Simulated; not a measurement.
# O8Li2Fe2P2, a composed functional: a self-consistent calculation at fixed positions

Program: an electronic-structure code (development build), plane waves with its own PAW datasets. The cell matches entry 7222395 of the Crystallography Open Database, at 1.012 times its volume per atom.

## Input

Lengths are in Å, energies in eV and positions fractional. Keys for the starting density, mixing and convergence are left out.

```yaml
crystal:
  lattice:
    - [2.77207267, 4.14405541, 0.0]
    - [2.77207267, -4.14405541, 0.0]
    - [0.0, 0.0, -6.18187765]
  atoms:
    - { symbol: O, position: [0.695, 0.761, 0.75] }
    - { symbol: O, position: [0.305, 0.239, 0.25] }
    - { symbol: O, position: [0.761, 0.695, 0.25] }
    - { symbol: O, position: [0.239, 0.305, 0.75] }
    - { symbol: Li, position: [0.676, 0.324, 0.75] }
    - { symbol: Li, position: [0.324, 0.676, 0.25] }
    - { symbol: Fe, position: [0.0, 0.0, 0.0] }
    - { symbol: Fe, position: [0.0, 0.0, 0.5] }
    - { symbol: P, position: [0.3504, 0.6496, 0.75] }
    - { symbol: P, position: [0.6496, 0.3504, 0.25] }
    - { symbol: O, position: [0.247, 0.753, 0.957] }
    - { symbol: O, position: [0.753, 0.247, 0.457] }
    - { symbol: O, position: [0.753, 0.247, 0.043] }
    - { symbol: O, position: [0.247, 0.753, 0.543] }
kpoints:
  mp_grid: { grid: [4, 4, 3], shift: [0.5, 0.5, 0.5] }
magnetization:
  spin_polarized: false
scf:
  occupations: { method: fermi_dirac }
  lower_state_search: "off"
hamiltonian:
  pseudopotentials: { kind: paw }
  xc: { exchange: rpbe, correlation: vwn5 }
basis:
  ecutwfc: 420
```

## Result

- Free energy: -15614.1954 eV per cell, -1115.2997 eV per atom (its zero depends on the PAW datasets)
- Energy extrapolated to zero smearing: -15614.1719 eV per cell
- Valence electrons: 96
- k-points at the start of the run: 12
- Spin: not polarised

Electrons near each atom are the smooth valence density's integral over a sphere (radii in Å: O 0.95, Li 1.40, Fe 1.40, P 1.39). The spheres may overlap, only waves up to 11 Å⁻¹ are summed, and the values aren't ionic charges.

| Atom | Electrons |
|---|---|
| O 1 | 5.89 |
| O 2 | 5.89 |
| O 3 | 5.89 |
| O 4 | 5.89 |
| Li 5 | 3.36 |
| Li 6 | 3.36 |
| Fe 7 | 15.46 |
| Fe 8 | 15.46 |
| P 9 | 9.25 |
| P 10 | 9.25 |
| O 11 | 5.95 |
| O 12 | 5.95 |
| O 13 | 5.95 |
| O 14 | 5.95 |

Long-wave Fourier components of the smooth valence density, as its integral over the cell times exp(-iG·r), in electrons:

| h k l | d, Å | Re | Im |
|---|---|---|---|
| 0 1 0 | 4.608 | 19.1 | 0.00 |
| 1 0 0 | 4.608 | 19.1 | 0.00 |
| 1 -1 0 | 4.144 | 20.1 | 0.00 |
| 0 1 1 | 3.695 | -5.85 | 0.00 |
| 0 1 -1 | 3.695 | 5.85 | 0.00 |
| 1 0 1 | 3.695 | 5.85 | 0.00 |
| 1 0 -1 | 3.695 | -5.85 | 0.00 |
| 1 -1 1 | 3.442 | -8.13 | 0.00 |
| 1 -1 -1 | 3.442 | 8.13 | 0.00 |
| 0 0 2 | 3.091 | 13.8 | 0.00 |
| 1 1 0 | 2.772 | 28.5 | 0.00 |
| 0 1 2 | 2.567 | 26.0 | 0.00 |
| 0 1 -2 | 2.567 | 26.0 | 0.00 |
| 1 0 2 | 2.567 | 26.0 | 0.00 |

This state isn't known to be the ground state.
